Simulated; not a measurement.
# Mn2Cr4O8, PBE: a self-consistent calculation at fixed positions

Program: an electronic-structure code (development build), plane waves with its own PAW datasets. The cell is strained, with displaced atoms. It was generated, and needn't be a real material.

## Input

Lengths are in Å, energies in eV and positions fractional. Keys for the starting density, mixing and convergence are left out.

```yaml
crystal:
  lattice:
    - [-0.008238, 4.238984, 4.243037]
    - [4.220339, 0.016528, 4.218271]
    - [4.211181, 4.205061, 0.025686]
  atoms:
    - { symbol: Mn, position: [0.019685, 0.983614, 0.004066] }
    - { symbol: Mn, position: [0.245468, 0.244539, 0.261339] }
    - { symbol: Cr, position: [0.626555, 0.628579, 0.633689] }
    - { symbol: Cr, position: [0.124455, 0.631966, 0.618184] }
    - { symbol: Cr, position: [0.63331, 0.622592, 0.121372] }
    - { symbol: Cr, position: [0.607003, 0.141384, 0.620335] }
    - { symbol: O, position: [0.396769, 0.393253, 0.3616] }
    - { symbol: O, position: [0.444777, 0.847591, 0.839939] }
    - { symbol: O, position: [0.41715, 0.377872, 0.817326] }
    - { symbol: O, position: [0.861674, 0.412629, 0.859774] }
    - { symbol: O, position: [0.836299, 0.369394, 0.392583] }
    - { symbol: O, position: [0.864226, 0.864585, 0.851172] }
    - { symbol: O, position: [0.39027, 0.836035, 0.375099] }
    - { symbol: O, position: [0.873198, 0.871121, 0.410544] }
kpoints:
  mp_grid: { grid: [4, 4, 4], shift: [0.0, 0.5, 0.0] }
magnetization:
  spin_polarized: false
scf:
  occupations: { method: fermi_dirac }
  lower_state_search: "off"
hamiltonian:
  pseudopotentials: { kind: paw }
  xc: pbe
basis:
  ecutwfc: 420
```

## Result

- Free energy: -25844.5699 eV per cell, -1846.0407 eV per atom (its zero depends on the PAW datasets)
- Energy extrapolated to zero smearing: -25844.1245 eV per cell
- Valence electrons: 134
- k-points at the start of the run: 32
- Spin: not polarised

Electrons near each atom are the smooth valence density's integral over a sphere (radii in Å: Mn 1.40, Cr 1.40, O 0.95). The spheres may overlap, only waves up to 11 Å⁻¹ are summed, and the values aren't ionic charges.

| Atom | Electrons |
|---|---|
| Mn 1 | 14.43 |
| Mn 2 | 14.56 |
| Cr 3 | 14.27 |
| Cr 4 | 13.99 |
| Cr 5 | 14.15 |
| Cr 6 | 14.40 |
| O 7 | 5.71 |
| O 8 | 5.78 |
| O 9 | 5.72 |
| O 10 | 5.70 |
| O 11 | 5.70 |
| O 12 | 5.68 |
| O 13 | 5.70 |
| O 14 | 5.71 |

Long-wave Fourier components of the smooth valence density, as the integral over the cell of the density times exp(-iG·r), in electrons:

| h k l | d, Å | Re | Im |
|---|---|---|---|
| 1 0 0 | 4.895 | -8.44 | 7.24 |
| 1 1 1 | 4.883 | -6.97 | -9.76 |
| 0 1 0 | 4.857 | -7.10 | 7.82 |
| 0 0 1 | 4.843 | -8.93 | 7.29 |
| 0 1 1 | 4.220 | -1.79 | 1.44 |
| 1 1 0 | 4.218 | 1.51 | -0.92 |
| 1 0 1 | 4.213 | -1.74 | -1.06 |
| 2 1 1 | 2.999 | 21.6 | -1.06 |
| 1 -1 0 | 2.988 | 21.8 | -4.84 |
| 1 2 1 | 2.983 | 21.4 | 2.41 |
| 1 0 -1 | 2.983 | 22.5 | 3.23 |
| 1 1 2 | 2.975 | 21.7 | 0.97 |
| 0 1 -1 | 2.963 | 21.1 | 3.31 |
| 2 0 1 | 2.553 | 19.4 | 19.8 |

This state isn't known to be the ground state. Spin polarisation was switched off, and a magnetic state may lie much lower.
